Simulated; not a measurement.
# VF6Cs2Tl, PBE: a self-consistent calculation at fixed positions

Program: an electronic-structure code (development build), plane waves with its own PAW datasets. The cell is strained, with displaced atoms. It was generated, and needn't be a real material.

## Input

Lengths are in Å, energies in eV and positions fractional. Keys for the starting density, mixing and convergence are left out.

```yaml
crystal:
  lattice:
    - [0.000937, 4.808968, 4.841641]
    - [4.762049, 0.011843, 4.830735]
    - [4.637497, 4.673509, 0.136395]
  atoms:
    - { symbol: V, position: [0.99768, 0.011597, 0.992434] }
    - { symbol: F, position: [0.795045, 0.212897, 0.196268] }
    - { symbol: F, position: [0.204152, 0.781273, 0.225794] }
    - { symbol: F, position: [0.220199, 0.781743, 0.778842] }
    - { symbol: F, position: [0.774591, 0.214452, 0.802191] }
    - { symbol: F, position: [0.202393, 0.200216, 0.798356] }
    - { symbol: F, position: [0.77462, 0.794978, 0.208078] }
    - { symbol: Cs, position: [0.257499, 0.249874, 0.251569] }
    - { symbol: Cs, position: [0.761659, 0.747251, 0.744001] }
    - { symbol: Tl, position: [0.512236, 0.500745, 0.497464] }
kpoints:
  mp_grid: { grid: [3, 3, 4], shift: [0.0, 0.5, 0.5] }
magnetization:
  spin_polarized: false
scf:
  occupations: { method: fermi_dirac }
  lower_state_search: "off"
hamiltonian:
  pseudopotentials: { kind: paw }
  xc: pbe
basis:
  ecutwfc: 420
```

## Result

- Free energy: -30557.3333 eV per cell, -3055.7333 eV per atom (its zero depends on the PAW datasets)
- Energy extrapolated to zero smearing: -30557.1436 eV per cell
- Valence electrons: 86
- k-points at the start of the run: 18
- Spin: not polarised

Electrons near each atom are the smooth valence density's integral over a sphere (radii in Å: V 1.40, F 0.96, Cs 1.40, Tl 1.40). The spheres may overlap, only waves up to 11 Å⁻¹ are summed, and the values aren't ionic charges.

| Atom | Electrons |
|---|---|
| V 1 | 12.64 |
| F 2 | 6.70 |
| F 3 | 6.67 |
| F 4 | 6.67 |
| F 5 | 6.69 |
| F 6 | 6.71 |
| F 7 | 6.67 |
| Cs 8 | 6.68 |
| Cs 9 | 6.68 |
| Tl 10 | 11.13 |

Long-wave Fourier components of the smooth valence density, as its integral over the cell times exp(-iG·r), in electrons:

| h k l | d, Å | Re | Im |
|---|---|---|---|
| 1 1 1 | 5.521 | 10.4 | 0.91 |
| 1 0 0 | 5.521 | 9.66 | 1.19 |
| 0 1 0 | 5.505 | 9.87 | -0.52 |
| 0 0 1 | 5.314 | 10.4 | 0.22 |
| 1 1 0 | 4.765 | 23.7 | -1.14 |
| 1 0 1 | 4.732 | 23.2 | 1.87 |
| 0 1 1 | 4.697 | 23.4 | -2.50 |
| 2 1 1 | 3.412 | 15.0 | -3.89 |
| 1 2 1 | 3.391 | 15.2 | -2.89 |
| 1 -1 0 | 3.379 | 14.5 | 0.46 |
| 0 1 -1 | 3.306 | 14.9 | -3.32 |
| 1 0 -1 | 3.300 | 14.7 | 0.62 |
| 1 1 2 | 3.290 | 14.7 | 0.04 |
| 2 2 1 | 2.908 | -0.97 | -0.54 |

This state isn't known to be the ground state.
